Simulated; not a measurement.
# Ta2V4, r2SCAN +U: a self-consistent calculation at fixed positions

Program: an electronic-structure code (development build), plane waves with its own PAW datasets. The cell is strained, with displaced atoms. It was generated, and needn't be a real material.

## Input

Lengths are in Å, energies in eV and positions fractional. Keys for the starting density, mixing and convergence are left out.

```yaml
crystal:
  lattice:
    - [0.009162, 3.656358, 3.659087]
    - [3.66955, 0.005379, 3.662869]
    - [3.672956, 3.663546, 0.001973]
  atoms:
    - { symbol: Ta, position: [0.002993, 0.001403, 0.002417] }
    - { symbol: Ta, position: [0.23982, 0.250786, 0.267846] }
    - { symbol: V, position: [0.608183, 0.629, 0.632946] }
    - { symbol: V, position: [0.126054, 0.625638, 0.619794] }
    - { symbol: V, position: [0.62493, 0.626421, 0.124513] }
    - { symbol: V, position: [0.628658, 0.134414, 0.614318] }
kpoints:
  mp_grid: { grid: [4, 4, 4], shift: [0.5, 0.5, 0.5] }
magnetization:
  spin_polarized: false
scf:
  occupations: { method: fermi_dirac }
  lower_state_search: "off"
hamiltonian:
  pseudopotentials: { kind: paw }
  xc: r2scan
  hubbard:
    projectors: all-electron-ortho-atomic
    sites: [{ species: Ta, l: d, u_eff: 1.76 }]
basis:
  ecutwfc: 500
```

## Result

- Free energy: -31553.0322 eV per cell, -5258.8387 eV per atom (its zero depends on the PAW datasets)
- Energy extrapolated to zero smearing: -31552.9029 eV per cell
- Valence electrons: 78
- k-points at the start of the run: 32
- Spin: not polarised

Electrons near each atom are the smooth valence density's integral over a sphere (radii in Å: Ta 1.40, V 1.40). The spheres may overlap, only waves up to 11 Å⁻¹ are summed, and the values aren't ionic charges.

| Atom | Electrons |
|---|---|
| Ta 1 | 10.94 |
| Ta 2 | 10.94 |
| V 3 | 12.39 |
| V 4 | 12.40 |
| V 5 | 12.39 |
| V 6 | 12.40 |

Eigenvalues of the Hubbard occupation matrices (for one spin):

- Ta 1 5d: 0.39 0.39 0.40 0.40 0.41
- Ta 2 5d: 0.38 0.39 0.40 0.40 0.41

Long-wave Fourier components of the smooth valence density, as its integral over the cell times exp(-iG·r), in electrons:

| h k l | d, Å | Re | Im |
|---|---|---|---|
| 1 1 1 | 4.234 | -5.18 | -5.64 |
| 0 0 1 | 4.231 | -6.78 | 4.99 |
| 0 1 0 | 4.226 | -5.66 | 5.22 |
| 1 0 0 | 4.220 | -5.48 | 4.60 |
| 0 1 1 | 3.667 | -0.41 | 0.78 |
| 1 1 0 | 3.660 | 1.59 | -0.70 |
| 1 0 1 | 3.657 | 0.68 | 0.14 |
| 1 1 2 | 2.594 | 10.6 | -0.23 |
| 1 2 1 | 2.592 | 10.7 | -0.05 |
| 1 0 -1 | 2.588 | 10.4 | 1.70 |
| 0 1 -1 | 2.588 | 10.6 | 1.53 |
| 2 1 1 | 2.586 | 10.7 | -1.70 |
| 1 -1 0 | 2.585 | 10.5 | 1.09 |
| 1 2 2 | 2.213 | 11.8 | -13.8 |

This state isn't known to be the ground state.
